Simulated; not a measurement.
# Mg10B4, PBE: a self-consistent calculation at fixed positions

Program: an electronic-structure code (development build), plane waves with its own PAW datasets. The cell is a known structure type with other elements put in, then strained and with its atoms displaced. It was generated, and needn't be a real material.

## Input

Lengths are in Å, energies in eV and positions fractional. Keys for the starting density, mixing and convergence are left out.

```yaml
crystal:
  lattice:
    - [0.002338, -0.012501, 5.6188]
    - [6.42666, -3.291376, 2.819347]
    - [6.406282, 3.256131, -2.814024]
  atoms:
    - { symbol: Mg, position: [0.291778, 0.267704, 0.256425] }
    - { symbol: Mg, position: [0.261587, 0.741334, 0.724232] }
    - { symbol: Mg, position: [0.727348, 0.726953, 0.74885] }
    - { symbol: Mg, position: [0.719096, 0.261046, 0.271401] }
    - { symbol: Mg, position: [0.240515, 0.482222, 0.504575] }
    - { symbol: Mg, position: [0.779736, 0.481095, 0.534236] }
    - { symbol: B, position: [0.776311, 0.359368, 0.837427] }
    - { symbol: B, position: [0.26456, 0.606163, 0.147196] }
    - { symbol: B, position: [0.749506, 0.868685, 0.380213] }
    - { symbol: B, position: [0.261727, 0.117393, 0.637909] }
    - { symbol: Mg, position: [0.173771, 0.926477, 0.237672] }
    - { symbol: Mg, position: [0.85868, 0.03662, 0.785858] }
    - { symbol: Mg, position: [0.366272, 0.219156, 0.921847] }
    - { symbol: Mg, position: [0.591428, 0.82441, 0.052867] }
kpoints:
  mp_grid: { grid: [4, 3, 3], shift: [0.0, 0.0, 0.0] }
magnetization:
  spin_polarized: false
scf:
  occupations: { method: fermi_dirac }
  lower_state_search: "off"
hamiltonian:
  pseudopotentials: { kind: paw }
  xc: pbe
basis:
  ecutwfc: 420
```

## Result

- Free energy: -19854.5741 eV per cell, -1418.1839 eV per atom (its zero depends on the PAW datasets)
- Energy extrapolated to zero smearing: -19854.5041 eV per cell
- Valence electrons: 112
- k-points at the start of the run: 19
- Spin: not polarised

Electrons near each atom are the smooth valence density's integral over a sphere (radii in Å: Mg 1.40, B 1.15). The spheres may overlap, only waves up to 11 Å⁻¹ are summed, and the values aren't ionic charges.

| Atom | Electrons |
|---|---|
| Mg 1 | 9.07 |
| Mg 2 | 8.97 |
| Mg 3 | 9.01 |
| Mg 4 | 9.03 |
| Mg 5 | 9.08 |
| Mg 6 | 9.20 |
| B 7 | 2.43 |
| B 8 | 2.40 |
| B 9 | 2.38 |
| B 10 | 2.42 |
| Mg 11 | 8.90 |
| Mg 12 | 8.97 |
| Mg 13 | 9.07 |
| Mg 14 | 9.04 |

Long-wave Fourier components of the smooth valence density, as its integral over the cell times exp(-iG·r), in electrons:

| h k l | d, Å | Re | Im |
|---|---|---|---|
| 0 1 1 | 6.416 | 4.32 | -0.43 |
| 0 1 0 | 5.836 | 1.25 | -1.18 |
| 0 0 1 | 5.810 | -2.35 | 3.58 |
| 1 1 0 | 5.149 | -2.53 | 1.67 |
| 1 0 -1 | 5.146 | -0.22 | -3.69 |
| 1 1 -1 | 4.270 | -7.01 | 1.98 |
| 1 0 0 | 4.251 | -6.85 | -2.63 |
| 0 2 1 | 3.588 | -2.95 | 0.89 |
| 0 1 2 | 3.570 | -4.49 | 3.60 |
| 1 2 0 | 3.562 | 18.8 | 1.08 |
| 1 -1 -1 | 3.549 | 13.9 | -0.98 |
| 1 0 -2 | 3.548 | -4.64 | -0.30 |
| 1 1 1 | 3.539 | -7.67 | -1.41 |
| 1 2 1 | 3.405 | -9.77 | -1.86 |

This state isn't known to be the ground state.
